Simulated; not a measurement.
# O4Cu4Cs4, PBE +U: a self-consistent calculation at fixed positions

Program: an electronic-structure code (development build), plane waves with its own PAW datasets. The cell matches entry 1536958 of the Crystallography Open Database, at 1.043 times its volume per atom.

## Input

Lengths are in Å, energies in eV and positions fractional. Keys for the starting density, mixing and convergence are left out.

```yaml
crystal:
  lattice:
    - [5.98230516, 0.0, 0.0]
    - [0.0, 10.38258014, 0.0]
    - [0.0, 0.0, -5.15782405]
  atoms:
    - { symbol: O, position: [0.0, 0.8739, 0.75] }
    - { symbol: O, position: [0.5, 0.3739, 0.75] }
    - { symbol: O, position: [0.0, 0.1261, 0.25] }
    - { symbol: O, position: [0.5, 0.6261, 0.25] }
    - { symbol: Cu, position: [0.0, 0.0, 0.0] }
    - { symbol: Cu, position: [0.5, 0.5, 0.0] }
    - { symbol: Cu, position: [0.0, 0.0, 0.5] }
    - { symbol: Cu, position: [0.5, 0.5, 0.5] }
    - { symbol: Cs, position: [0.0, 0.3285, 0.75] }
    - { symbol: Cs, position: [0.5, 0.8285, 0.75] }
    - { symbol: Cs, position: [0.0, 0.6715, 0.25] }
    - { symbol: Cs, position: [0.5, 0.1715, 0.25] }
kpoints:
  mp_grid: { grid: [3, 2, 4], shift: [0.0, 0.5, 0.5] }
magnetization:
  spin_polarized: true
scf:
  occupations: { method: fermi_dirac }
hamiltonian:
  pseudopotentials: { kind: paw }
  xc: pbe
  hubbard:
    projectors: all-electron-ortho-atomic
    sites: [{ species: Cu, l: d, u_eff: 4.98 }]
basis:
  ecutwfc: 420
```

## Result

- Free energy: -51452.3215 eV per cell, -4287.6935 eV per atom (its zero depends on the PAW datasets)
- Energy extrapolated to zero smearing: -51452.3215 eV per cell
- Valence electrons: 136
- k-points at the start of the run: 4
- Spin: collinear, with every site's spin moment under 0.01 μB

Electrons near each atom are the smooth valence density's integral over a sphere (radii in Å: O 0.95, Cu 1.40, Cs 1.40). The spheres may overlap, only waves up to 11 Å⁻¹ are summed, and the values aren't ionic charges.

| Atom | Electrons |
|---|---|
| O 1 | 5.62 |
| O 2 | 5.62 |
| O 3 | 5.62 |
| O 4 | 5.62 |
| Cu 5 | 19.14 |
| Cu 6 | 19.14 |
| Cu 7 | 19.14 |
| Cu 8 | 19.14 |
| Cs 9 | 6.71 |
| Cs 10 | 6.71 |
| Cs 11 | 6.71 |
| Cs 12 | 6.71 |

Long-wave Fourier components of the smooth valence density, as its integral over the cell times exp(-iG·r), in electrons:

| h k l | d, Å | Re | Im |
|---|---|---|---|
| 0 2 0 | 5.191 | 55.1 | 0.00 |
| 1 1 0 | 5.183 | 73.5 | 0.00 |
| 1 -1 0 | 5.183 | 73.5 | 0.00 |
| 0 2 1 | 3.659 | -34.4 | 0.00 |
| 0 2 -1 | 3.659 | 34.4 | 0.00 |
| 1 1 1 | 3.656 | 0.38 | 0.00 |
| 1 1 -1 | 3.656 | -0.38 | 0.00 |
| 1 -1 1 | 3.656 | -0.38 | 0.00 |
| 1 -1 -1 | 3.656 | 0.38 | 0.00 |
| 1 3 0 | 2.996 | 56.9 | 0.00 |
| 1 -3 0 | 2.996 | 56.9 | 0.00 |
| 2 0 0 | 2.991 | 87.7 | 0.00 |
| 0 4 0 | 2.596 | 34.8 | 0.00 |
| 2 2 0 | 2.592 | 49.1 | 0.00 |

This state isn't known to be the ground state.
